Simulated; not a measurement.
# Mn2Ti2O6, r2SCAN: a self-consistent calculation at fixed positions

Program: an electronic-structure code (development build), plane waves with its own PAW datasets. The cell is strained, with displaced atoms. It was generated, and needn't be a real material.

## Input

Lengths are in Å, energies in eV and positions fractional. Keys for the starting density, mixing and convergence are left out.

```yaml
crystal:
  lattice:
    - [5.155042, 0.099173, 0.044035]
    - [-2.491634, 4.627707, -0.033062]
    - [-0.016451, -3.130011, 4.996135]
  symmetry: { detect: false, time_reversal: true }
  atoms:
    - { symbol: Mn, position: [0.34931, 0.715333, 0.070393], spin: 4.5 }
    - { symbol: Mn, position: [0.627985, 0.281652, 0.911553], spin: 4.5 }
    - { symbol: Ti, position: [0.159603, 0.301827, 0.454493], spin: 1.0 }
    - { symbol: Ti, position: [0.842062, 0.679103, 0.536304], spin: 1.0 }
    - { symbol: O, position: [0.541105, 0.523659, 0.725968] }
    - { symbol: O, position: [0.200967, 0.781749, 0.699359] }
    - { symbol: O, position: [0.972734, 0.186093, 0.725441] }
    - { symbol: O, position: [0.478267, 0.513429, 0.272394] }
    - { symbol: O, position: [0.758919, 0.209669, 0.27086] }
    - { symbol: O, position: [0.071677, 0.869884, 0.268003] }
kpoints:
  mp_grid: { grid: [4, 5, 4], shift: [0.0, 0.5, 0.5] }
magnetization:
  spin_polarized: true
  magnetic_field: 17.72
scf:
  occupations: { method: fermi_dirac }
  lower_state_search: standard
hamiltonian:
  pseudopotentials: { kind: paw }
  xc: r2scan
basis:
  ecutwfc: 500
```

## Result

- Free energy: -16239.5521 eV per cell, -1623.9552 eV per atom (its zero depends on the PAW datasets)
- Energy extrapolated to zero smearing: -16239.5520 eV per cell
- Valence electrons: 90
- k-points at the start of the run: 40
- Spin: collinear
- Total spin moment of the cell: about 0.0 μB

Electrons near each atom are the smooth valence density's integral over a sphere (radii in Å: Mn 1.40, Ti 1.40, O 0.95). The spheres may overlap, only waves up to 11 Å⁻¹ are summed, and the values aren't ionic charges. The spin moments are the program's own, from other spheres that don't overlap.

| Atom | Electrons | Spin moment, μB |
|---|---|---|
| Mn 1 | 14.01 | -4.06 |
| Mn 2 | 13.83 | 4.23 |
| Ti 3 | 11.64 | -0.02 |
| Ti 4 | 11.73 | -0.03 |
| O 5 | 5.74 | 0.01 |
| O 6 | 5.77 | 0.01 |
| O 7 | 5.70 | 0.00 |
| O 8 | 5.72 | -0.01 |
| O 9 | 5.70 | 0.00 |
| O 10 | 5.75 | 0.00 |

Long-wave Fourier components of the smooth valence density, as the integral over the cell of the density times exp(-iG·r), in electrons:

| h k l | d, Å | Re | Im |
|---|---|---|---|
| 0 0 1 | 4.988 | -1.63 | 0.44 |
| 0 1 -1 | 4.469 | -3.07 | 2.11 |
| 1 0 0 | 4.400 | -4.30 | -1.69 |
| 1 -1 0 | 4.239 | -1.18 | -1.82 |
| 0 1 0 | 3.955 | -13.6 | -0.19 |
| 1 0 -1 | 3.888 | -14.8 | -0.82 |
| 1 -1 1 | 3.849 | -13.6 | 0.35 |
| 0 1 -2 | 2.928 | -29.6 | 2.36 |
| 1 0 1 | 2.917 | -25.2 | -0.34 |
| 1 -1 -1 | 2.838 | -24.9 | 0.90 |
| 1 1 -1 | 2.712 | 21.4 | 3.30 |
| 1 -2 1 | 2.623 | 21.1 | -1.32 |
| 2 -1 0 | 2.576 | 18.7 | 0.67 |
| 0 1 1 | 2.515 | 5.81 | -1.53 |

This state isn't known to be the ground state.
